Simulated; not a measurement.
# EuHg2, PBE: a self-consistent calculation at fixed positions

Program: an electronic-structure code (development build), plane waves with its own PAW datasets. The cell matches entry 1524568 of the Crystallography Open Database, at 1.012 times its volume per atom.

## Input

Lengths are in Å, energies in eV and positions fractional. Keys for the starting density, mixing and convergence are left out.

```yaml
crystal:
  lattice:
    - [4.989318, 0.0, 0.0]
    - [-2.494659, 4.32088, 0.0]
    - [0.0, 0.0, 3.719401]
  atoms:
    - { symbol: Eu, position: [0.0, 0.0, 0.0] }
    - { symbol: Hg, position: [0.3333, 0.6667, 0.5] }
    - { symbol: Hg, position: [0.6666, 0.3333, 0.5] }
kpoints:
  mp_grid: { grid: [4, 4, 5], shift: [0.0, 0.0, 0.5] }
magnetization:
  spin_polarized: false
scf:
  occupations: { method: fermi_dirac }
  lower_state_search: "off"
hamiltonian:
  pseudopotentials: { kind: paw }
  xc: pbe
basis:
  ecutwfc: 420
```

## Result

- Free energy: -36388.0932 eV per cell, -12129.3644 eV per atom (its zero depends on the PAW datasets)
- Energy extrapolated to zero smearing: -36387.6488 eV per cell
- Valence electrons: 57
- k-points at the start of the run: 21
- Spin: not polarised

Electrons near each atom are the smooth valence density's integral over a sphere (radii in Å: Eu 1.40, Hg 1.40). The spheres may overlap, only waves up to 11 Å⁻¹ are summed, and the values aren't ionic charges.

| Atom | Electrons |
|---|---|
| Eu 1 | 14.68 |
| Hg 2 | 18.63 |
| Hg 3 | 18.63 |

Long-wave Fourier components of the smooth valence density, as its integral over the cell times exp(-iG·r), in electrons:

| h k l | d, Å | Re | Im |
|---|---|---|---|
| 0 1 0 | 4.321 | -3.34 | 0.00 |
| 1 0 0 | 4.321 | -3.35 | 0.00 |
| 1 -1 0 | 4.321 | -3.35 | 0.00 |
| 0 0 1 | 3.719 | -17.8 | 0.00 |
| 0 1 1 | 2.819 | 20.9 | 0.00 |
| 0 1 -1 | 2.819 | 20.9 | 0.00 |
| 1 0 1 | 2.819 | 20.9 | 0.00 |
| 1 0 -1 | 2.819 | 20.9 | 0.00 |
| 1 -1 1 | 2.819 | 20.9 | 0.00 |
| 1 -1 -1 | 2.819 | 20.9 | 0.00 |
| 1 1 0 | 2.495 | 28.8 | 0.01 |
| 1 -2 0 | 2.495 | 28.8 | 0.01 |
| 2 -1 0 | 2.495 | 28.8 | 0.01 |
| 0 2 0 | 2.160 | -1.97 | 0.00 |

This state isn't known to be the ground state.
